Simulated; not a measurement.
# Ru, r2SCAN: a self-consistent calculation at fixed positions

Program: an electronic-structure code (development build), plane waves with its own PAW datasets. The cell is a known structure type with other elements put in, at an estimated volume. It was generated, and needn't be a real material.

## Input

Lengths are in Å, energies in eV and positions fractional. Keys for the starting density, mixing and convergence are left out.

```yaml
crystal:
  lattice:
    - [0.0, 1.911765, 1.911765]
    - [1.911765, 0.0, 1.911765]
    - [1.911765, 1.911765, 0.0]
  atoms:
    - { symbol: Ru, position: [0.0, 0.0, 0.0] }
kpoints:
  mp_grid: { grid: [8, 8, 8], shift: [0.0, 0.0, 0.0] }
magnetization:
  spin_polarized: false
scf:
  occupations: { method: tetrahedron }
  lower_state_search: "off"
hamiltonian:
  pseudopotentials: { kind: paw }
  xc: r2scan
basis:
  ecutwfc: 500
```

## Result

- Free energy: -5890.5785 eV per cell, -5890.5785 eV per atom (its zero depends on the PAW datasets)
- Valence electrons: 16
- k-points at the start of the run: 29
- Spin: not polarised

Electrons near each atom are the smooth valence density's integral over a sphere (radii in Å: Ru 1.40). The spheres may overlap, only waves up to 11 Å⁻¹ are summed, and the values aren't ionic charges.

| Atom | Electrons |
|---|---|
| Ru 1 | 15.33 |

Long-wave Fourier components of the smooth valence density, as its integral over the cell times exp(-iG·r), in electrons:

| h k l | d, Å | Re | Im |
|---|---|---|---|
| 0 0 1 | 2.208 | 6.68 | 0.00 |
| 0 1 0 | 2.208 | 6.68 | 0.00 |
| 1 0 0 | 2.208 | 6.68 | 0.00 |
| 1 1 1 | 2.208 | 6.68 | 0.00 |
| 0 1 1 | 1.912 | 5.29 | 0.00 |
| 1 0 1 | 1.912 | 5.29 | 0.00 |
| 1 1 0 | 1.912 | 5.29 | 0.00 |
| 0 1 -1 | 1.352 | 2.26 | 0.00 |
| 1 0 -1 | 1.352 | 2.26 | 0.00 |
| 1 1 2 | 1.352 | 2.26 | 0.00 |
| 1 2 1 | 1.352 | 2.26 | 0.00 |
| 1 -1 0 | 1.352 | 2.26 | 0.00 |
| 2 1 1 | 1.352 | 2.26 | 0.00 |
| 0 1 2 | 1.153 | 1.14 | 0.00 |

This state isn't known to be the ground state.
